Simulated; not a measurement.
# O4Li2Co2, r2SCAN: a self-consistent calculation at fixed positions

Program: an electronic-structure code (development build), plane waves with its own PAW datasets. The cell is a known structure type with other elements put in, at an estimated volume. It was generated, and needn't be a real material.

## Input

Lengths are in Å, energies in eV and positions fractional. Keys for the starting density, mixing and convergence are left out.

```yaml
crystal:
  lattice:
    - [5.676082, 0.0, 0.0]
    - [-1.419021, 2.457816, 0.0]
    - [0.0, -1.638541, 4.705973]
  atoms:
    - { symbol: O, position: [0.1208, 0.4832, 0.7248] }
    - { symbol: O, position: [0.6208, 0.4832, 0.7248] }
    - { symbol: O, position: [0.3792, 0.5168, 0.2752] }
    - { symbol: O, position: [0.8792, 0.5168, 0.2752] }
    - { symbol: Li, position: [0.0, 0.0, 0.0] }
    - { symbol: Li, position: [0.5, 0.0, 0.0] }
    - { symbol: Co, position: [0.25, 0.0, 0.5], spin: 3.0 }
    - { symbol: Co, position: [0.75, 0.0, 0.5], spin: 3.0 }
kpoints:
  mp_grid: { grid: [4, 8, 4], shift: [0.0, 0.5, 0.5] }
magnetization:
  spin_polarized: true
scf:
  occupations: { method: fermi_dirac }
hamiltonian:
  pseudopotentials: { kind: paw }
  xc: r2scan
basis:
  ecutwfc: 500
```

## Result

- Free energy: -12951.2049 eV per cell, -1618.9006 eV per atom (its zero depends on the PAW datasets)
- Energy extrapolated to zero smearing: -12951.2049 eV per cell
- Valence electrons: 64
- k-points at the start of the run: 64
- Spin: collinear, with every site's spin moment under 0.01 μB

Electrons near each atom are the smooth valence density's integral over a sphere (radii in Å: O 0.95, Li 1.40, Co 1.39). The spheres may overlap, only waves up to 11 Å⁻¹ are summed, and the values aren't ionic charges.

| Atom | Electrons |
|---|---|
| O 1 | 5.75 |
| O 2 | 5.75 |
| O 3 | 5.75 |
| O 4 | 5.75 |
| Li 5 | 3.39 |
| Li 6 | 3.39 |
| Co 7 | 17.56 |
| Co 8 | 17.56 |

Long-wave Fourier components of the smooth valence density, as its integral over the cell times exp(-iG·r), in electrons:

| h k l | d, Å | Re | Im |
|---|---|---|---|
| 0 0 1 | 4.706 | -28.1 | 0.00 |
| 0 1 -1 | 2.421 | -18.0 | 0.00 |
| 2 -1 0 | 2.421 | -18.0 | 0.00 |
| 2 0 0 | 2.421 | -18.0 | 0.00 |
| 0 0 2 | 2.353 | 11.0 | 0.00 |
| 0 1 0 | 2.321 | 10.3 | 0.00 |
| 2 -1 1 | 2.321 | 10.3 | 0.00 |
| 2 0 -1 | 2.321 | 10.3 | 0.00 |
| 2 0 1 | 2.017 | 34.2 | 0.00 |
| 0 1 -2 | 2.017 | 34.2 | 0.00 |
| 2 -1 -1 | 2.017 | 34.2 | 0.00 |
| 0 1 1 | 1.854 | -12.3 | 0.00 |
| 2 -1 2 | 1.854 | -12.3 | 0.00 |
| 2 0 -2 | 1.854 | -12.3 | 0.00 |

This state isn't known to be the ground state.
